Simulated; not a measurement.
# K2B2As2, r2SCAN0: a self-consistent calculation at fixed positions

Program: an electronic-structure code (development build), plane waves with its own PAW datasets. The cell is a known structure type with other elements put in, then strained and with its atoms displaced. It was generated, and needn't be a real material.

## Input

Lengths are in Å, energies in eV and positions fractional. Keys for the starting density, mixing and convergence are left out.

```yaml
crystal:
  lattice:
    - [3.974354, -0.051743, 0.00488]
    - [-2.031987, 3.535109, -0.021679]
    - [0.011431, -0.052037, 9.641439]
  atoms:
    - { symbol: K, position: [0.942382, 0.942056, 0.985002] }
    - { symbol: K, position: [0.995855, 0.000358, 0.498189] }
    - { symbol: B, position: [0.303102, 0.668425, 0.771233] }
    - { symbol: B, position: [0.615633, 0.300028, 0.26673] }
    - { symbol: As, position: [0.294298, 0.64206, 0.282067] }
    - { symbol: As, position: [0.638877, 0.363925, 0.747913] }
kpoints:
  mp_grid: { grid: [4, 4, 1], shift: [0, 0, 0] }
magnetization:
  spin_polarized: false
scf:
  occupations: { method: fermi_dirac }
hamiltonian:
  pseudopotentials: { kind: paw }
  xc: r2scan0
basis:
  ecutwfc: 500
```

## Result

The hybrid ran on the mesh above. Its free energy and density were then corrected to a 5×5×2 mesh, by adding the change that an r2SCAN run showed between the two meshes.

- Free energy: -13122.0775 eV per cell, -2187.0129 eV per atom (its zero depends on the PAW datasets)
- Valence electrons: 54
- k-points at the start of the run: 10
- Spin: not polarised

Electrons near each atom are the smooth valence density's integral over a sphere (radii in Å: K 1.40, B 1.15, As 1.40). The spheres may overlap, only waves up to 11 Å⁻¹ are summed, and the values aren't ionic charges.

| Atom | Electrons |
|---|---|
| K 1 | 7.89 |
| K 2 | 7.91 |
| B 3 | 2.34 |
| B 4 | 2.32 |
| As 5 | 14.00 |
| As 6 | 14.02 |

Long-wave Fourier components of the smooth valence density, as its integral over the cell times exp(-iG·r), in electrons:

| h k l | d, Å | Re | Im |
|---|---|---|---|
| 0 0 1 | 9.641 | -3.02 | 0.97 |
| 0 0 2 | 4.821 | -14.6 | 7.10 |
| 0 1 0 | 3.508 | -4.47 | 2.19 |
| 1 -1 0 | 3.496 | 1.48 | -2.02 |
| 1 0 0 | 3.420 | -0.93 | -0.50 |
| 0 1 -1 | 3.308 | -12.3 | 1.10 |
| 1 -1 1 | 3.295 | 17.8 | 2.93 |
| 0 1 1 | 3.285 | 14.3 | 0.43 |
| 1 -1 -1 | 3.279 | -15.4 | -5.81 |
| 1 0 -1 | 3.227 | 16.2 | 6.30 |
| 1 0 1 | 3.220 | -15.5 | 0.43 |
| 0 0 3 | 3.214 | 5.93 | -0.39 |
| 0 1 -2 | 2.851 | 25.6 | 3.68 |
| 1 -1 2 | 2.840 | 13.9 | 1.13 |

This state isn't known to be the ground state.
